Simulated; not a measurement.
# Na2Eu2As2S7Se, a composed functional: a self-consistent calculation at fixed positions

Program: an electronic-structure code (development build), plane waves with its own PAW datasets. The cell is a crystal's, with a point defect. It was generated, and needn't be a real material.

## Input

Lengths are in Å, energies in eV and positions fractional. Keys for the starting density, mixing and convergence are left out.

```yaml
crystal:
  lattice:
    - [-10.080983, 0.078428, 0.038133]
    - [0.026173, -5.029856, 3.404316]
    - [-0.051969, 5.018661, 3.387826]
  atoms:
    - { symbol: Na, position: [0.752686, 0.772202, 0.412479] }
    - { symbol: Na, position: [0.248176, 0.414325, 0.780867] }
    - { symbol: Eu, position: [0.496009, 0.039395, 0.046204], spin: 7.0 }
    - { symbol: Eu, position: [0.998699, 0.036859, 0.033114], spin: -7.0 }
    - { symbol: As, position: [0.253234, 0.785968, 0.348402] }
    - { symbol: As, position: [0.754418, 0.345366, 0.780088] }
    - { symbol: S, position: [0.430043, 0.596142, 0.176802] }
    - { symbol: S, position: [0.568439, 0.170277, 0.601145] }
    - { symbol: Se, position: [0.070193, 0.597346, 0.177801] }
    - { symbol: S, position: [0.928728, 0.166363, 0.592622] }
    - { symbol: S, position: [0.245138, 0.862449, 0.735757] }
    - { symbol: S, position: [0.751711, 0.73416, 0.857235] }
    - { symbol: S, position: [0.754452, 0.309509, 0.125756] }
    - { symbol: S, position: [0.250275, 0.128087, 0.302679] }
kpoints:
  mp_grid: { grid: [2, 3, 3], shift: [0.5, 0.5, 0.5] }
magnetization:
  spin_polarized: true
scf:
  occupations: { method: fermi_dirac, width: 0.0945 }
hamiltonian:
  pseudopotentials: { kind: paw }
  xc:
    exchange: { pbe: { weight: 1.0, kappa: 1.134, mu: 0.134 } }
    correlation: lda
basis:
  ecutwfc: 420
```

## Result

- Free energy: -41949.1840 eV per cell, -2996.3703 eV per atom (its zero depends on the PAW datasets)
- Energy extrapolated to zero smearing: -41949.1219 eV per cell
- Valence electrons: 140
- k-points at the start of the run: 9
- Spin: collinear
- Total spin moment of the cell: about 0.0 μB

Electrons near each atom are the smooth valence density's integral over a sphere (radii in Å: Na 1.40, Eu 1.40, As 1.40, S 1.32, Se 1.40). The spheres may overlap, only waves up to 11 Å⁻¹ are summed, and the values aren't ionic charges. The spin moments are the program's own, from other spheres that don't overlap.

| Atom | Electrons | Spin moment, μB |
|---|---|---|
| Na 1 | 8.27 | 0.00 |
| Na 2 | 8.26 | 0.00 |
| Eu 3 | 14.74 | 6.71 |
| Eu 4 | 14.76 | -6.72 |
| As 5 | 14.63 | 0.00 |
| As 6 | 14.56 | 0.00 |
| S 7 | 5.40 | -0.01 |
| S 8 | 5.34 | -0.01 |
| Se 9 | 15.21 | 0.01 |
| S 10 | 5.42 | 0.01 |
| S 11 | 5.40 | 0.00 |
| S 12 | 5.38 | 0.00 |
| S 13 | 5.45 | 0.00 |
| S 14 | 5.45 | 0.00 |

Long-wave Fourier components of the smooth valence density, as its integral over the cell times exp(-iG·r), in electrons:

| h k l | d, Å | Re | Im |
|---|---|---|---|
| 1 0 0 | 10.080 | 9.53 | -4.46 |
| 0 1 0 | 5.636 | 10.3 | 2.17 |
| 0 0 1 | 5.618 | 21.4 | -12.0 |
| 2 0 0 | 5.040 | -14.7 | -4.79 |
| 0 1 -1 | 5.024 | -20.5 | -4.88 |
| 1 0 1 | 4.939 | -16.1 | -3.49 |
| 1 -1 0 | 4.924 | -25.4 | -6.84 |
| 1 1 0 | 4.914 | 11.4 | 2.55 |
| 1 0 -1 | 4.876 | 24.0 | 8.45 |
| 1 -1 1 | 4.524 | -5.71 | 8.00 |
| 1 1 -1 | 4.469 | -8.51 | -1.44 |
| 2 0 1 | 3.780 | 23.3 | -20.4 |
| 2 -1 0 | 3.761 | 17.8 | 15.3 |
| 2 1 0 | 3.752 | 26.1 | -3.08 |

This state isn't known to be the ground state.
